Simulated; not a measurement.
# Mo2Pt4, PBE: a self-consistent calculation at fixed positions

Program: an electronic-structure code (development build), plane waves with its own PAW datasets. The cell is a known structure type with other elements put in, at an estimated volume. It was generated, and needn't be a real material.

## Input

Lengths are in Å, energies in eV and positions fractional. Keys for the starting density, mixing and convergence are left out.

```yaml
crystal:
  lattice:
    - [5.670179, 0.0, 0.0]
    - [0.0, 5.670179, 0.0]
    - [0.0, 0.0, 3.231768]
  atoms:
    - { symbol: Mo, position: [0.0, 0.0, 0.0] }
    - { symbol: Mo, position: [0.5, 0.5, 0.5] }
    - { symbol: Pt, position: [0.3, 0.3, 0.0] }
    - { symbol: Pt, position: [0.2, 0.8, 0.5] }
    - { symbol: Pt, position: [0.7, 0.7, 0.0] }
    - { symbol: Pt, position: [0.8, 0.2, 0.5] }
kpoints:
  mp_grid: { grid: [3, 3, 6], shift: [0.5, 0.5, 0.5] }
magnetization:
  spin_polarized: false
scf:
  occupations: { method: fermi_dirac }
  lower_state_search: "off"
hamiltonian:
  pseudopotentials: { kind: paw }
  xc: pbe
basis:
  ecutwfc: 420
```

## Result

- Free energy: -59994.7191 eV per cell, -9999.1199 eV per atom (its zero depends on the PAW datasets)
- Energy extrapolated to zero smearing: -59994.6487 eV per cell
- Valence electrons: 100
- k-points at the start of the run: 9
- Spin: not polarised

Electrons near each atom are the smooth valence density's integral over a sphere (radii in Å: Mo 1.40, Pt 1.40). The spheres may overlap, only waves up to 11 Å⁻¹ are summed, and the values aren't ionic charges.

| Atom | Electrons |
|---|---|
| Mo 1 | 14.00 |
| Mo 2 | 14.00 |
| Pt 3 | 17.45 |
| Pt 4 | 17.45 |
| Pt 5 | 17.45 |
| Pt 6 | 17.45 |

Long-wave Fourier components of the smooth valence density, as its integral over the cell times exp(-iG·r), in electrons:

| h k l | d, Å | Re | Im |
|---|---|---|---|
| 1 1 0 | 4.009 | 24.6 | 0.00 |
| 1 -1 0 | 4.009 | 24.6 | 0.00 |
| 0 2 0 | 2.835 | -18.4 | 0.00 |
| 2 0 0 | 2.835 | -18.4 | 0.00 |
| 0 1 1 | 2.808 | 1.72 | 0.00 |
| 0 1 -1 | 2.808 | 1.72 | 0.00 |
| 1 0 1 | 2.808 | 1.72 | 0.00 |
| 1 0 -1 | 2.808 | 1.72 | 0.00 |
| 1 2 0 | 2.536 | 20.4 | 0.00 |
| 1 -2 0 | 2.536 | -20.4 | 0.00 |
| 2 1 0 | 2.536 | 20.4 | 0.00 |
| 2 -1 0 | 2.536 | -20.4 | 0.00 |
| 1 1 1 | 2.516 | -32.4 | 0.00 |
| 1 1 -1 | 2.516 | -32.4 | 0.00 |

This state isn't known to be the ground state.
